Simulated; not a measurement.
# Bi6S6O4, r2SCAN: a self-consistent calculation at fixed positions

Program: an electronic-structure code (development build), plane waves with its own PAW datasets. The cell is disordered. It was generated, and needn't be a real material.

## Input

Lengths are in Å, energies in eV and positions fractional. Keys for the starting density, mixing and convergence are left out.

```yaml
crystal:
  lattice:
    - [7.883369, -0.58449, -0.108692]
    - [1.08666, 7.398708, 1.681296]
    - [-0.178182, 0.072518, 6.135373]
  atoms:
    - { symbol: Bi, position: [0.944781, 0.332975, 0.487381] }
    - { symbol: Bi, position: [0.718733, 0.6591, 0.627333] }
    - { symbol: Bi, position: [0.335604, 0.556685, 0.481575] }
    - { symbol: Bi, position: [0.425253, 0.726258, 0.958741] }
    - { symbol: Bi, position: [0.038436, 0.592585, 0.008984] }
    - { symbol: Bi, position: [0.128696, 0.049573, 0.924059] }
    - { symbol: S, position: [0.815465, 0.20338, 0.094814] }
    - { symbol: S, position: [0.771325, 0.917374, 0.920398] }
    - { symbol: S, position: [0.551142, 0.955947, 0.259292] }
    - { symbol: S, position: [0.609556, 0.273735, 0.719866] }
    - { symbol: S, position: [0.950156, 0.86613, 0.317688] }
    - { symbol: S, position: [0.346684, 0.347897, 0.960534] }
    - { symbol: O, position: [0.734612, 0.060053, 0.525034] }
    - { symbol: O, position: [0.199506, 0.948569, 0.498367] }
    - { symbol: O, position: [0.274177, 0.215459, 0.458877] }
    - { symbol: O, position: [0.69456, 0.55856, 0.231271] }
kpoints:
  mp_grid: { grid: [3, 3, 3], shift: [0.0, 0.5, 0.0] }
magnetization:
  spin_polarized: false
scf:
  occupations: { method: fermi_dirac, width: 0.0257 }
  lower_state_search: "off"
hamiltonian:
  pseudopotentials: { kind: paw }
  xc: r2scan
basis:
  ecutwfc: 500
```

## Result

- Free energy: -82155.6431 eV per cell, -5134.7277 eV per atom (its zero depends on the PAW datasets)
- Energy extrapolated to zero smearing: -82155.6308 eV per cell
- Valence electrons: 150
- k-points at the start of the run: 14
- Spin: not polarised

Electrons near each atom are the smooth valence density's integral over a sphere (radii in Å: Bi 1.40, S 1.32, O 0.95). The spheres may overlap, only waves up to 11 Å⁻¹ are summed, and the values aren't ionic charges.

| Atom | Electrons |
|---|---|
| Bi 1 | 12.56 |
| Bi 2 | 12.60 |
| Bi 3 | 12.56 |
| Bi 4 | 12.65 |
| Bi 5 | 12.65 |
| Bi 6 | 12.54 |
| S 7 | 4.97 |
| S 8 | 5.01 |
| S 9 | 4.91 |
| S 10 | 4.95 |
| S 11 | 4.98 |
| S 12 | 5.04 |
| O 13 | 5.33 |
| O 14 | 5.27 |
| O 15 | 5.30 |
| O 16 | 5.39 |

Long-wave Fourier components of the smooth valence density, as its integral over the cell times exp(-iG·r), in electrons:

| h k l | d, Å | Re | Im |
|---|---|---|---|
| 1 0 0 | 7.874 | 7.35 | -0.34 |
| 0 1 0 | 7.442 | -9.01 | 10.0 |
| 0 0 1 | 5.968 | -4.15 | 4.42 |
| 1 1 0 | 5.635 | 3.76 | -13.7 |
| 0 1 1 | 5.288 | 6.71 | 14.2 |
| 1 -1 0 | 5.207 | 7.53 | 12.3 |
| 1 0 -1 | 4.901 | 3.06 | -5.12 |
| 1 0 1 | 4.623 | 2.91 | -11.8 |
| 1 1 1 | 4.395 | 5.97 | 5.10 |
| 1 -1 -1 | 4.384 | -7.45 | -12.8 |
| 0 1 -1 | 4.207 | 7.66 | 11.3 |
| 2 0 0 | 3.937 | -10.5 | 2.53 |
| 1 1 -1 | 3.853 | -1.60 | 1.44 |
| 0 2 0 | 3.721 | 4.39 | -19.0 |

This state isn't known to be the ground state.
